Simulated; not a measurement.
# S8Mg2KSc3, PBE: a self-consistent calculation at fixed positions

Program: an electronic-structure code (development build), plane waves with its own PAW datasets. The cell is a crystal's, with a point defect. It was generated, and needn't be a real material.

## Input

Lengths are in Å, energies in eV and positions fractional. Keys for the starting density, mixing and convergence are left out.

```yaml
crystal:
  lattice:
    - [0.117149, 5.542233, 5.576033]
    - [5.546606, 0.097875, 5.595307]
    - [5.494242, 5.509141, 0.15024]
  atoms:
    - { symbol: S, position: [0.376721, 0.370723, 0.402779] }
    - { symbol: S, position: [0.385913, 0.885665, 0.864555] }
    - { symbol: S, position: [0.380354, 0.347273, 0.882826] }
    - { symbol: S, position: [0.875879, 0.407184, 0.827741] }
    - { symbol: S, position: [0.806055, 0.420171, 0.396277] }
    - { symbol: S, position: [0.855266, 0.873716, 0.870716] }
    - { symbol: S, position: [0.379693, 0.860068, 0.395612] }
    - { symbol: S, position: [0.856041, 0.878261, 0.409185] }
    - { symbol: Mg, position: [0.963481, 0.996643, 0.025611] }
    - { symbol: Mg, position: [0.247112, 0.231891, 0.249281] }
    - { symbol: K, position: [0.641632, 0.599755, 0.640315] }
    - { symbol: Sc, position: [0.095614, 0.632216, 0.630081] }
    - { symbol: Sc, position: [0.640825, 0.595806, 0.137374] }
    - { symbol: Sc, position: [0.61878, 0.105201, 0.657927] }
kpoints:
  mp_grid: { grid: [3, 3, 3], shift: [0.0, 0.5, 0.0] }
magnetization:
  spin_polarized: false
scf:
  occupations: { method: fermi_dirac }
  lower_state_search: "off"
hamiltonian:
  pseudopotentials: { kind: paw }
  xc: pbe
basis:
  ecutwfc: 420
```

## Result

- Free energy: -19025.0628 eV per cell, -1358.9331 eV per atom (its zero depends on the PAW datasets)
- Energy extrapolated to zero smearing: -19024.9214 eV per cell
- Valence electrons: 110
- k-points at the start of the run: 14
- Spin: not polarised

Electrons near each atom are the smooth valence density's integral over a sphere (radii in Å: S 1.32, Mg 1.40, K 1.40, Sc 1.40). The spheres may overlap, only waves up to 11 Å⁻¹ are summed, and the values aren't ionic charges.

| Atom | Electrons |
|---|---|
| S 1 | 5.29 |
| S 2 | 5.23 |
| S 3 | 5.33 |
| S 4 | 5.40 |
| S 5 | 5.40 |
| S 6 | 5.41 |
| S 7 | 5.24 |
| S 8 | 5.38 |
| Mg 9 | 8.87 |
| Mg 10 | 9.02 |
| K 11 | 8.34 |
| Sc 12 | 9.45 |
| Sc 13 | 9.43 |
| Sc 14 | 9.56 |

Long-wave Fourier components of the smooth valence density, as its integral over the cell times exp(-iG·r), in electrons:

| h k l | d, Å | Re | Im |
|---|---|---|---|
| 1 1 1 | 6.471 | -7.74 | -7.10 |
| 0 1 0 | 6.320 | -3.71 | 3.55 |
| 1 0 0 | 6.290 | -4.36 | 9.75 |
| 0 0 1 | 6.240 | -4.99 | 6.62 |
| 1 1 0 | 5.507 | -4.27 | 2.49 |
| 1 0 1 | 5.475 | -2.67 | 1.73 |
| 0 1 1 | 5.460 | 1.77 | -1.02 |
| 1 2 1 | 3.938 | 16.2 | 2.55 |
| 2 1 1 | 3.929 | 17.4 | 0.17 |
| 1 1 2 | 3.888 | 16.6 | 2.56 |
| 1 -1 0 | 3.844 | 14.6 | -6.65 |
| 0 1 -1 | 3.838 | 14.9 | -1.71 |
| 1 0 -1 | 3.819 | 14.0 | 0.77 |
| 2 2 1 | 3.371 | 19.5 | -12.2 |

This state isn't known to be the ground state.
